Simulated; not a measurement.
# O6V2B2, PBE +U: a self-consistent calculation at fixed positions

Program: an electronic-structure code (development build), plane waves with its own PAW datasets. The cell is strained, with displaced atoms. It was generated, and needn't be a real material.

## Input

Lengths are in Å, energies in eV and positions fractional. Keys for the starting density, mixing and convergence are left out.

```yaml
crystal:
  lattice:
    - [2.286498, 3.976732, 0.027892]
    - [-2.388642, 4.035705, 0.082553]
    - [-2.411809, 1.431635, 4.864808]
  symmetry: { detect: false, time_reversal: true }
  atoms:
    - { symbol: O, position: [0.937968, 0.542881, 0.735862] }
    - { symbol: O, position: [0.525071, 0.196765, 0.745288] }
    - { symbol: O, position: [0.233891, 0.815224, 0.753953] }
    - { symbol: O, position: [0.078554, 0.486646, 0.268338] }
    - { symbol: O, position: [0.489296, 0.794683, 0.257703] }
    - { symbol: O, position: [0.743814, 0.220976, 0.238999] }
    - { symbol: V, position: [0.984229, 0.002229, 0.989429], spin: 2.0 }
    - { symbol: V, position: [0.506839, 0.982658, 0.514309], spin: -2.0 }
    - { symbol: B, position: [0.241009, 0.547781, 0.725282] }
    - { symbol: B, position: [0.75728, 0.496197, 0.254962] }
kpoints:
  mp_grid: { grid: [5, 5, 4], shift: [0.0, 0.5, 0.0] }
magnetization:
  spin_polarized: true
scf:
  occupations: { method: gaussian, width: 0.0392 }
  lower_state_search: standard
hamiltonian:
  pseudopotentials: { kind: paw }
  xc: pbe
  hubbard:
    projectors: all-electron-ortho-atomic
    sites: [{ species: V, l: d, u_eff: 2.02 }]
basis:
  ecutwfc: 420
```

## Result

- Free energy: -9545.9371 eV per cell, -954.5937 eV per atom (its zero depends on the PAW datasets)
- Energy extrapolated to zero smearing: -9545.9371 eV per cell
- Valence electrons: 68
- k-points at the start of the run: 51
- Spin: collinear
- Total spin moment of the cell: about -4.0 μB

Electrons near each atom are the smooth valence density's integral over a sphere (radii in Å: O 0.95, V 1.40, B 1.15). The spheres may overlap, only waves up to 11 Å⁻¹ are summed, and the values aren't ionic charges. The spin moments are the program's own, from other spheres that don't overlap.

| Atom | Electrons | Spin moment, μB |
|---|---|---|
| O 1 | 5.94 | 0.02 |
| O 2 | 5.85 | 0.02 |
| O 3 | 6.00 | 0.01 |
| O 4 | 5.88 | 0.02 |
| O 5 | 5.93 | 0.01 |
| O 6 | 5.91 | 0.01 |
| V 7 | 12.33 | -1.59 |
| V 8 | 12.98 | -1.42 |
| B 9 | 5.14 | -0.01 |
| B 10 | 5.25 | -0.01 |

Long-wave Fourier components of the smooth valence density, as the integral over the cell of the density times exp(-iG·r), in electrons:

| h k l | d, Å | Re | Im |
|---|---|---|---|
| 0 0 1 | 4.817 | -1.39 | 1.56 |
| 0 1 1 | 3.962 | -1.01 | 1.48 |
| 1 0 0 | 3.843 | -0.52 | 1.39 |
| 1 1 0 | 3.832 | -1.57 | 1.16 |
| 1 1 1 | 3.543 | 12.1 | 1.01 |
| 1 0 -1 | 3.504 | 10.2 | 0.20 |
| 0 1 0 | 3.502 | 11.4 | 1.90 |
| 0 1 2 | 2.752 | 19.5 | -0.51 |
| 1 0 1 | 2.671 | 20.3 | 1.45 |
| 1 1 -1 | 2.647 | 21.8 | 1.20 |
| 0 0 2 | 2.408 | -10.4 | -0.52 |
| 1 1 2 | 2.374 | 1.56 | 1.11 |
| 1 0 -2 | 2.348 | -0.64 | -1.21 |
| 1 2 1 | 2.343 | 3.46 | 2.40 |

This state isn't known to be the ground state.
